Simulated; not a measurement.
# F6PdCs2, r2SCAN: a self-consistent calculation at fixed positions

Program: an electronic-structure code (development build), plane waves with its own PAW datasets. The cell is strained, with displaced atoms. It was generated, and needn't be a real material.

## Input

Lengths are in Å, energies in eV and positions fractional. Keys for the starting density, mixing and convergence are left out.

```yaml
crystal:
  lattice:
    - [-0.018995, 4.457123, 4.477596]
    - [4.391817, 0.034714, 4.423888]
    - [4.461874, 4.473472, -0.035344]
  atoms:
    - { symbol: F, position: [0.784967, 0.209281, 0.195482] }
    - { symbol: F, position: [0.220923, 0.776668, 0.230256] }
    - { symbol: F, position: [0.235331, 0.761698, 0.808244] }
    - { symbol: F, position: [0.790654, 0.203589, 0.806789] }
    - { symbol: F, position: [0.2245, 0.205875, 0.783674] }
    - { symbol: F, position: [0.772992, 0.794301, 0.22665] }
    - { symbol: Pd, position: [0.981162, 3.7e-05, 0.998066] }
    - { symbol: Cs, position: [0.254867, 0.239701, 0.23759] }
    - { symbol: Cs, position: [0.744238, 0.745305, 0.776993] }
kpoints:
  mp_grid: { grid: [4, 4, 4], shift: [0.0, 0.5, 0.5] }
magnetization:
  spin_polarized: false
scf:
  occupations: { method: cold, width: 0.0177 }
  lower_state_search: "off"
hamiltonian:
  pseudopotentials: { kind: paw }
  xc: r2scan
basis:
  ecutwfc: 500
```

## Result

- Free energy: -23218.5506 eV per cell, -2579.8390 eV per atom (its zero depends on the PAW datasets)
- Energy extrapolated to zero smearing: -23218.5506 eV per cell
- Valence electrons: 78
- k-points at the start of the run: 32
- Spin: not polarised

Electrons near each atom are the smooth valence density's integral over a sphere (radii in Å: F 0.96, Pd 1.40, Cs 1.40). The spheres may overlap, only waves up to 11 Å⁻¹ are summed, and the values aren't ionic charges.

| Atom | Electrons |
|---|---|
| F 1 | 6.78 |
| F 2 | 6.67 |
| F 3 | 6.72 |
| F 4 | 6.87 |
| F 5 | 6.68 |
| F 6 | 6.74 |
| Pd 7 | 18.72 |
| Cs 8 | 6.70 |
| Cs 9 | 6.69 |

Long-wave Fourier components of the smooth valence density, as its integral over the cell times exp(-iG·r), in electrons:

| h k l | d, Å | Re | Im |
|---|---|---|---|
| 0 0 1 | 5.186 | 26.3 | -0.42 |
| 1 0 0 | 5.161 | 21.2 | 1.34 |
| 1 1 1 | 5.132 | 24.3 | 1.52 |
| 0 1 0 | 5.078 | 23.7 | 0.49 |
| 1 1 0 | 4.468 | 17.4 | 1.74 |
| 1 0 1 | 4.448 | 17.4 | 2.76 |
| 0 1 1 | 4.436 | 18.0 | -1.81 |
| 1 0 -1 | 3.180 | 9.05 | 2.55 |
| 1 1 2 | 3.159 | 10.9 | 2.78 |
| 2 1 1 | 3.159 | 8.51 | 3.85 |
| 0 1 -1 | 3.145 | 9.22 | -0.50 |
| 1 -1 0 | 3.123 | 8.54 | 3.81 |
| 1 2 1 | 3.117 | 9.80 | 0.72 |
| 2 1 0 | 2.707 | 8.29 | 2.26 |

This state isn't known to be the ground state.
